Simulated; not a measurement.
# F4Ba4O4Pd2, a composed functional: a self-consistent calculation at fixed positions

Program: an electronic-structure code (development build), plane waves with its own PAW datasets. The cell is a slab in vacuum. It was generated, and needn't be a real material.

## Input

Lengths are in Å, energies in eV and positions fractional. Keys for the starting density, mixing and convergence are left out.

```yaml
crystal:
  lattice:
    - [4.156552, 0.0, 0.0]
    - [-0.129392, -4.239985, 0.0]
    - [0.0, 0.0, 24.521104]
  atoms:
    - { symbol: F, position: [0.353059, 0.795322, 0.034898] }
    - { symbol: F, position: [0.804081, 0.212297, 0.334193] }
    - { symbol: F, position: [0.778291, 0.307604, 0.032804] }
    - { symbol: F, position: [0.303002, 0.72712, 0.343201] }
    - { symbol: Ba, position: [0.820392, 0.742126, 0.254157] }
    - { symbol: Ba, position: [0.325963, 0.202488, 0.558572] }
    - { symbol: Ba, position: [0.802848, 0.775083, 0.10108] }
    - { symbol: Ba, position: [0.295538, 0.230955, 0.402211] }
    - { symbol: O, position: [0.279687, 0.738635, 0.177758] }
    - { symbol: O, position: [0.808268, 0.188298, 0.484912] }
    - { symbol: O, position: [0.716417, 0.291219, 0.185429] }
    - { symbol: O, position: [0.249192, 0.712556, 0.484301] }
    - { symbol: Pd, position: [0.252898, 0.285795, 0.181853] }
    - { symbol: Pd, position: [0.796708, 0.697396, 0.483403] }
kpoints:
  mp_grid: { grid: [4, 4, 1], shift: [0.5, 0.0, 0.0] }
magnetization:
  spin_polarized: false
scf:
  occupations: { method: gaussian, width: 0.0421 }
  lower_state_search: "off"
hamiltonian:
  pseudopotentials: { kind: paw }
  xc: { exchange: pbe, correlation: none }
basis:
  ecutwfc: 420
```

## Result

- Free energy: -42725.8836 eV per cell, -3051.8488 eV per atom (its zero depends on the PAW datasets)
- Energy extrapolated to zero smearing: -42725.8753 eV per cell
- Valence electrons: 128
- k-points at the start of the run: 8
- Spin: not polarised

Electrons near each atom are the smooth valence density's integral over a sphere (radii in Å: F 0.96, Ba 1.40, O 0.95, Pd 1.40). The spheres may overlap, only waves up to 11 Å⁻¹ are summed, and the values aren't ionic charges.

| Atom | Electrons |
|---|---|
| F 1 | 6.54 |
| F 2 | 6.68 |
| F 3 | 6.52 |
| F 4 | 6.69 |
| Ba 5 | 7.37 |
| Ba 6 | 7.34 |
| Ba 7 | 7.37 |
| Ba 8 | 7.38 |
| O 9 | 5.64 |
| O 10 | 5.60 |
| O 11 | 5.65 |
| O 12 | 5.66 |
| Pd 13 | 17.48 |
| Pd 14 | 17.49 |

Long-wave Fourier components of the smooth valence density, as the integral over the cell of the density times exp(-iG·r), in electrons:

| h k l | d, Å | Re | Im |
|---|---|---|---|
| 0 0 1 | 24.521 | -20.3 | -62.7 |
| 0 0 2 | 12.261 | 19.8 | -15.0 |
| 0 0 3 | 8.174 | -33.4 | -10.2 |
| 0 0 4 | 6.130 | 18.5 | 9.61 |
| 0 0 5 | 4.904 | 1.60 | 2.12 |
| 0 1 0 | 4.240 | -5.73 | 0.58 |
| 0 1 1 | 4.178 | -3.79 | -1.31 |
| 0 1 -1 | 4.178 | 3.36 | -9.93 |
| 1 0 0 | 4.155 | 1.12 | 0.33 |
| 1 0 1 | 4.096 | -8.80 | -6.35 |
| 1 0 -1 | 4.096 | -0.20 | -3.65 |
| 0 0 6 | 4.087 | 39.2 | -16.6 |
| 0 1 2 | 4.007 | -5.82 | 15.7 |
| 0 1 -2 | 4.007 | 6.90 | 11.4 |

This state isn't known to be the ground state.
